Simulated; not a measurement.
# Ba2FeWO6, PBE: a self-consistent calculation at fixed positions

Program: an electronic-structure code (development build), plane waves with its own PAW datasets. The cell is a known structure type with other elements put in, at an estimated volume. It was generated, and needn't be a real material.

## Input

Lengths are in Å, energies in eV and positions fractional. Keys for the starting density, mixing and convergence are left out.

```yaml
crystal:
  lattice:
    - [0.0, 5.52864611, 0.0]
    - [5.52864611, 0.0, 0.0]
    - [2.76432305, 2.76432305, -4.29055796]
  atoms:
    - { symbol: Ba, position: [0.75, 0.25, 0.5], spin: 0.0 }
    - { symbol: Ba, position: [0.25, 0.75, 0.5], spin: 0.0 }
    - { symbol: Fe, position: [0.0, 0.0, 0.0], spin: 4.0 }
    - { symbol: W, position: [0.5, 0.5, 0.0], spin: 1.0 }
    - { symbol: O, position: [0.238, 0.272, 0.0], spin: 0.0 }
    - { symbol: O, position: [0.272, 0.762, 0.0], spin: 0.0 }
    - { symbol: O, position: [0.762, 0.728, 0.0], spin: 0.0 }
    - { symbol: O, position: [0.728, 0.238, 0.0], spin: 0.0 }
    - { symbol: O, position: [0.28, 0.28, 0.44], spin: 0.0 }
    - { symbol: O, position: [0.72, 0.72, 0.56], spin: 0.0 }
kpoints:
  mp_grid: { grid: [4, 4, 4], shift: [0.0, 0.0, 0.5] }
magnetization:
  spin_polarized: true
scf:
  occupations: { method: fermi_dirac }
hamiltonian:
  pseudopotentials: { kind: paw }
  xc: pbe
basis:
  ecutwfc: 420
```

## Result

- Free energy: -30177.4094 eV per cell, -3017.7409 eV per atom (its zero depends on the PAW datasets)
- Energy extrapolated to zero smearing: -30177.3584 eV per cell
- Valence electrons: 86
- k-points at the start of the run: 12
- Spin: collinear
- Total spin moment of the cell: about 4.0 μB

Electrons near each atom are the smooth valence density's integral over a sphere (radii in Å: Ba 1.40, Fe 1.40, W 1.40, O 0.95). The spheres may overlap, only waves up to 11 Å⁻¹ are summed, and the values aren't ionic charges. The spin moments are the program's own, from other spheres that don't overlap.

| Atom | Electrons | Spin moment, μB |
|---|---|---|
| Ba 1 | 7.43 | 0.00 |
| Ba 2 | 7.43 | 0.00 |
| Fe 3 | 15.68 | 3.33 |
| W 4 | 13.73 | -0.04 |
| O 5 | 5.77 | 0.08 |
| O 6 | 5.77 | 0.08 |
| O 7 | 5.77 | 0.08 |
| O 8 | 5.77 | 0.08 |
| O 9 | 5.76 | 0.05 |
| O 10 | 5.76 | 0.05 |

Long-wave Fourier components of the smooth valence density, as its integral over the cell times exp(-iG·r), in electrons:

| h k l | d, Å | Re | Im |
|---|---|---|---|
| 0 1 1 | 4.648 | 0.65 | 0.00 |
| 1 0 1 | 4.648 | 0.65 | 0.00 |
| 0 1 0 | 4.648 | 0.65 | 0.00 |
| 1 0 0 | 4.648 | 0.65 | 0.00 |
| 0 0 1 | 4.291 | 22.9 | 0.00 |
| 1 1 1 | 3.909 | 21.6 | 0.00 |
| 1 -1 0 | 3.909 | 21.6 | 0.00 |
| 1 1 0 | 2.890 | 15.9 | 0.00 |
| 1 1 2 | 2.890 | 15.9 | 0.00 |
| 1 -1 1 | 2.890 | 15.9 | 0.00 |
| 1 -1 -1 | 2.890 | 15.9 | 0.00 |
| 0 2 1 | 2.764 | 15.0 | 0.00 |
| 2 0 1 | 2.764 | 15.0 | 0.00 |
| 0 1 2 | 2.541 | 8.19 | 0.00 |

This state isn't known to be the ground state.
